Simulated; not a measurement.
# Mg3Sb2, a composed functional: a self-consistent calculation at fixed positions

Program: an electronic-structure code (development build), plane waves with its own PAW datasets. The cell is strained, with displaced atoms. It was generated, and needn't be a real material.

## Input

Lengths are in Å, energies in eV and positions fractional. Keys for the starting density, mixing and convergence are left out.

```yaml
crystal:
  lattice:
    - [2.494434, 3.977003, -0.087219]
    - [-2.216621, 3.816607, -0.018229]
    - [-0.109059, -0.096239, 6.876727]
  atoms:
    - { symbol: Mg, position: [0.010693, 0.981224, 0.99969] }
    - { symbol: Sb, position: [0.328377, 0.345404, 0.248969] }
    - { symbol: Sb, position: [0.68134, 0.671466, 0.764346] }
    - { symbol: Mg, position: [0.34849, 0.343344, 0.62455] }
    - { symbol: Mg, position: [0.660555, 0.667417, 0.364964] }
kpoints:
  mp_grid: { grid: [3, 3, 2], shift: [0, 0, 0] }
magnetization:
  spin_polarized: false
scf:
  occupations: { method: fermi_dirac, width: 0.0286 }
hamiltonian:
  pseudopotentials: { kind: paw }
  xc: { exchange: pbe, correlation: pbe, exx: { coeff: 0.28 } }
basis:
  ecutwfc: 420
```

## Result

The hybrid ran on the mesh above. Its free energy and density were then corrected to a 4×5×3 mesh, by adding the change that a PBE run showed between the two meshes.

- Free energy: -18751.6039 eV per cell, -3750.3208 eV per atom (its zero depends on the PAW datasets)
- Valence electrons: 60
- k-points at the start of the run: 10
- Spin: not polarised

Electrons near each atom are the smooth valence density's integral over a sphere (radii in Å: Mg 1.40, Sb 1.40). The spheres may overlap, only waves up to 11 Å⁻¹ are summed, and the values aren't ionic charges.

| Atom | Electrons |
|---|---|
| Mg 1 | 8.67 |
| Sb 2 | 13.38 |
| Sb 3 | 13.33 |
| Mg 4 | 9.05 |
| Mg 5 | 9.02 |

Long-wave Fourier components of the smooth valence density, as its integral over the cell times exp(-iG·r), in electrons:

| h k l | d, Å | Re | Im |
|---|---|---|---|
| 0 0 1 | 6.873 | -2.13 | -0.43 |
| 1 0 0 | 4.152 | -11.0 | 0.02 |
| 0 1 0 | 3.906 | -11.8 | 1.80 |
| 1 1 0 | 3.889 | -10.2 | 1.78 |
| 1 0 -1 | 3.618 | 22.3 | -0.12 |
| 1 0 1 | 3.493 | 3.85 | 0.93 |
| 0 0 2 | 3.436 | -13.1 | 1.65 |
| 1 1 -1 | 3.423 | 4.20 | -0.25 |
| 0 1 1 | 3.412 | 4.65 | 2.56 |
| 0 1 -1 | 3.380 | 19.8 | 0.93 |
| 1 1 1 | 3.348 | 17.6 | -1.43 |
| 1 0 -2 | 2.700 | 26.8 | -1.11 |
| 1 1 -2 | 2.609 | 1.99 | 1.82 |
| 1 0 2 | 2.597 | 1.56 | -1.45 |

This state isn't known to be the ground state.
